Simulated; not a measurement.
# BIr3Rb, PBE: a self-consistent calculation at fixed positions

Program: an electronic-structure code (development build), plane waves with its own PAW datasets. The cell is a known structure type with other elements put in, at an estimated volume. It was generated, and needn't be a real material.

## Input

Lengths are in Å, energies in eV and positions fractional. Keys for the starting density, mixing and convergence are left out.

```yaml
crystal:
  lattice:
    - [4.425858, 0.0, 0.0]
    - [0.0, 4.425858, 0.0]
    - [0.0, 0.0, 4.425858]
  atoms:
    - { symbol: B, position: [0.5, 0.5, 0.5] }
    - { symbol: Ir, position: [0.0, 0.5, 0.5] }
    - { symbol: Ir, position: [0.5, 0.0, 0.5] }
    - { symbol: Ir, position: [0.5, 0.5, 0.0] }
    - { symbol: Rb, position: [0.0, 0.0, 0.0] }
kpoints:
  mp_grid: { grid: [4, 4, 4], shift: [0.5, 0.5, 0.5] }
magnetization:
  spin_polarized: false
scf:
  occupations: { method: fermi_dirac, width: 0.1115 }
  lower_state_search: "off"
hamiltonian:
  pseudopotentials: { kind: paw }
  xc: pbe
basis:
  ecutwfc: 420
```

## Result

- Free energy: -39225.1226 eV per cell, -7845.0245 eV per atom (its zero depends on the PAW datasets)
- Energy extrapolated to zero smearing: -39225.0194 eV per cell
- Valence electrons: 63
- k-points at the start of the run: 4
- Spin: not polarised

Electrons near each atom are the smooth valence density's integral over a sphere (radii in Å: B 1.15, Ir 1.40, Rb 1.40). The spheres may overlap, only waves up to 11 Å⁻¹ are summed, and the values aren't ionic charges.

| Atom | Electrons |
|---|---|
| B 1 | 3.18 |
| Ir 2 | 15.75 |
| Ir 3 | 15.75 |
| Ir 4 | 15.75 |
| Rb 5 | 7.68 |

Long-wave Fourier components of the smooth valence density, as its integral over the cell times exp(-iG·r), in electrons:

| h k l | d, Å | Re | Im |
|---|---|---|---|
| 0 0 1 | 4.426 | -8.99 | 0.00 |
| 0 1 0 | 4.426 | -8.99 | 0.00 |
| 1 0 0 | 4.426 | -8.99 | 0.00 |
| 0 1 1 | 3.130 | -4.51 | 0.00 |
| 0 1 -1 | 3.130 | -4.51 | 0.00 |
| 1 0 1 | 3.130 | -4.51 | 0.00 |
| 1 0 -1 | 3.130 | -4.51 | 0.00 |
| 1 1 0 | 3.130 | -4.51 | 0.00 |
| 1 -1 0 | 3.130 | -4.51 | 0.00 |
| 1 1 1 | 2.555 | 27.1 | 0.00 |
| 1 1 -1 | 2.555 | 27.1 | 0.00 |
| 1 -1 1 | 2.555 | 27.1 | 0.00 |
| 1 -1 -1 | 2.555 | 27.1 | 0.00 |
| 0 0 2 | 2.213 | 23.3 | 0.00 |

This state isn't known to be the ground state.
